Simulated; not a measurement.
# K2LiAlF6, PBE: a self-consistent calculation at fixed positions

Program: an electronic-structure code (development build), plane waves with its own PAW datasets. The cell is disordered. It was generated, and needn't be a real material.

## Input

Lengths are in Å, energies in eV and positions fractional. Keys for the starting density, mixing and convergence are left out.

```yaml
crystal:
  lattice:
    - [5.635797, 0.15331, -0.372746]
    - [-0.775652, 4.764425, -0.552897]
    - [-0.422542, 0.726178, 4.457479]
  atoms:
    - { symbol: K, position: [0.508432, 0.972829, 0.181465] }
    - { symbol: K, position: [0.045879, 0.350912, 0.993158] }
    - { symbol: Li, position: [0.164152, 0.89408, 0.642009] }
    - { symbol: Al, position: [0.572088, 0.329757, 0.668135] }
    - { symbol: F, position: [0.08135, 0.808188, 0.211565] }
    - { symbol: F, position: [0.853363, 0.053009, 0.58141] }
    - { symbol: F, position: [0.562954, 0.490535, 0.090981] }
    - { symbol: F, position: [0.428646, 0.656111, 0.742089] }
    - { symbol: F, position: [0.33827, 0.537158, 0.414449] }
    - { symbol: F, position: [0.637104, 0.892782, 0.712489] }
kpoints:
  mp_grid: { grid: [3, 4, 4], shift: [0.0, 0.0, 0.0] }
magnetization:
  spin_polarized: false
scf:
  occupations: { method: fermi_dirac }
  lower_state_search: "off"
hamiltonian:
  pseudopotentials: { kind: paw }
  xc: pbe
basis:
  ecutwfc: 420
```

## Result

- Free energy: -8659.0132 eV per cell, -865.9013 eV per atom (its zero depends on the PAW datasets)
- Energy extrapolated to zero smearing: -8658.9511 eV per cell
- Valence electrons: 66
- k-points at the start of the run: 26
- Spin: not polarised

Electrons near each atom are the smooth valence density's integral over a sphere (radii in Å: K 1.40, Li 1.40, Al 1.40, F 0.96). The spheres may overlap, only waves up to 11 Å⁻¹ are summed, and the values aren't ionic charges.

| Atom | Electrons |
|---|---|
| K 1 | 8.09 |
| K 2 | 7.95 |
| Li 3 | 3.09 |
| Al 4 | 2.40 |
| F 5 | 6.71 |
| F 6 | 6.77 |
| F 7 | 6.73 |
| F 8 | 6.91 |
| F 9 | 6.81 |
| F 10 | 6.82 |

Long-wave Fourier components of the smooth valence density, as its integral over the cell times exp(-iG·r), in electrons:

| h k l | d, Å | Re | Im |
|---|---|---|---|
| 1 0 0 | 5.545 | -10.5 | -2.00 |
| 0 1 0 | 4.816 | 0.90 | 10.0 |
| 0 0 1 | 4.478 | 1.63 | -0.68 |
| 1 -1 0 | 3.868 | 0.76 | 18.6 |
| 1 0 -1 | 3.766 | 7.26 | 2.03 |
| 1 1 0 | 3.441 | 10.7 | 3.06 |
| 0 1 1 | 3.350 | -7.62 | -0.40 |
| 1 0 1 | 3.257 | -6.53 | -1.91 |
| 0 1 -1 | 3.214 | -6.15 | -7.56 |
| 1 -1 -1 | 3.147 | 12.0 | -10.3 |
| 1 1 -1 | 2.814 | -12.3 | -7.99 |
| 2 0 0 | 2.772 | 13.2 | -4.34 |
| 1 -1 1 | 2.748 | -16.3 | -4.66 |
| 1 1 1 | 2.651 | -2.92 | -10.2 |

This state isn't known to be the ground state.
